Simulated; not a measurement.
# Ba2Y2Ag2Se6, BLYP: a self-consistent calculation at fixed positions

Program: an electronic-structure code (development build), plane waves with its own PAW datasets. The cell is a known structure type with other elements put in, then strained and with its atoms displaced. It was generated, and needn't be a real material.

## Input

Lengths are in Å, energies in eV and positions fractional. Keys for the starting density, mixing and convergence are left out.

```yaml
crystal:
  lattice:
    - [4.438298, -0.068822, -0.001078]
    - [2.333327, -7.349015, 0.038808]
    - [0.002729, 0.060048, -10.957723]
  atoms:
    - { symbol: Ba, position: [0.773618, 0.493686, 0.752373] }
    - { symbol: Ba, position: [0.229512, 0.513809, 0.252469] }
    - { symbol: "Y", position: [0.003918, 0.982991, 0.993754] }
    - { symbol: "Y", position: [0.992529, 0.010415, 0.492033] }
    - { symbol: Ag, position: [0.434287, 0.055815, 0.741624] }
    - { symbol: Ag, position: [0.569315, 0.923733, 0.245749] }
    - { symbol: Se, position: [0.37109, 0.278275, 0.942484] }
    - { symbol: Se, position: [0.605379, 0.724866, 0.441883] }
    - { symbol: Se, position: [0.61251, 0.71372, 0.064378] }
    - { symbol: Se, position: [0.37898, 0.267709, 0.539021] }
    - { symbol: Se, position: [0.091842, 0.829677, 0.758858] }
    - { symbol: Se, position: [0.958895, 0.12729, 0.244783] }
kpoints:
  mp_grid: { grid: [4, 3, 2], shift: [0.0, 0.5, 0.0] }
magnetization:
  spin_polarized: false
scf:
  occupations: { method: fermi_dirac }
  lower_state_search: "off"
hamiltonian:
  pseudopotentials: { kind: paw }
  xc: blyp
basis:
  ecutwfc: 420
```

## Result

- Free energy: -67770.3795 eV per cell, -5647.5316 eV per atom (its zero depends on the PAW datasets)
- Energy extrapolated to zero smearing: -67770.3794 eV per cell
- Valence electrons: 176
- k-points at the start of the run: 14
- Spin: not polarised

Electrons near each atom are the smooth valence density's integral over a sphere (radii in Å: Ba 1.40, Y 1.40, Ag 1.40, Se 1.40). The spheres may overlap, only waves up to 11 Å⁻¹ are summed, and the values aren't ionic charges.

| Atom | Electrons |
|---|---|
| Ba 1 | 7.31 |
| Ba 2 | 7.31 |
| Y 3 | 8.69 |
| Y 4 | 8.70 |
| Ag 5 | 18.04 |
| Ag 6 | 18.19 |
| Se 7 | 15.01 |
| Se 8 | 15.07 |
| Se 9 | 15.11 |
| Se 10 | 15.06 |
| Se 11 | 15.12 |
| Se 12 | 15.13 |

Long-wave Fourier components of the smooth valence density, as its integral over the cell times exp(-iG·r), in electrons:

| h k l | d, Å | Re | Im |
|---|---|---|---|
| 0 0 1 | 10.957 | 0.14 | -2.56 |
| 0 1 0 | 7.312 | 42.3 | 4.98 |
| 0 1 -1 | 6.113 | -12.2 | 4.17 |
| 0 1 1 | 6.052 | 9.19 | 0.95 |
| 0 0 2 | 5.479 | -14.8 | 1.86 |
| 0 1 -2 | 4.407 | -25.7 | -5.36 |
| 0 1 2 | 4.362 | -23.8 | -7.88 |
| 1 1 0 | 4.283 | -22.6 | -3.81 |
| 1 0 0 | 4.209 | -27.4 | -5.29 |
| 1 1 -1 | 3.992 | 18.9 | 0.63 |
| 1 1 1 | 3.986 | -14.6 | 0.34 |
| 1 0 1 | 3.934 | 26.5 | 0.33 |
| 1 0 -1 | 3.924 | -21.2 | -0.24 |
| 0 2 0 | 3.656 | -12.5 | -1.66 |

This state isn't known to be the ground state.
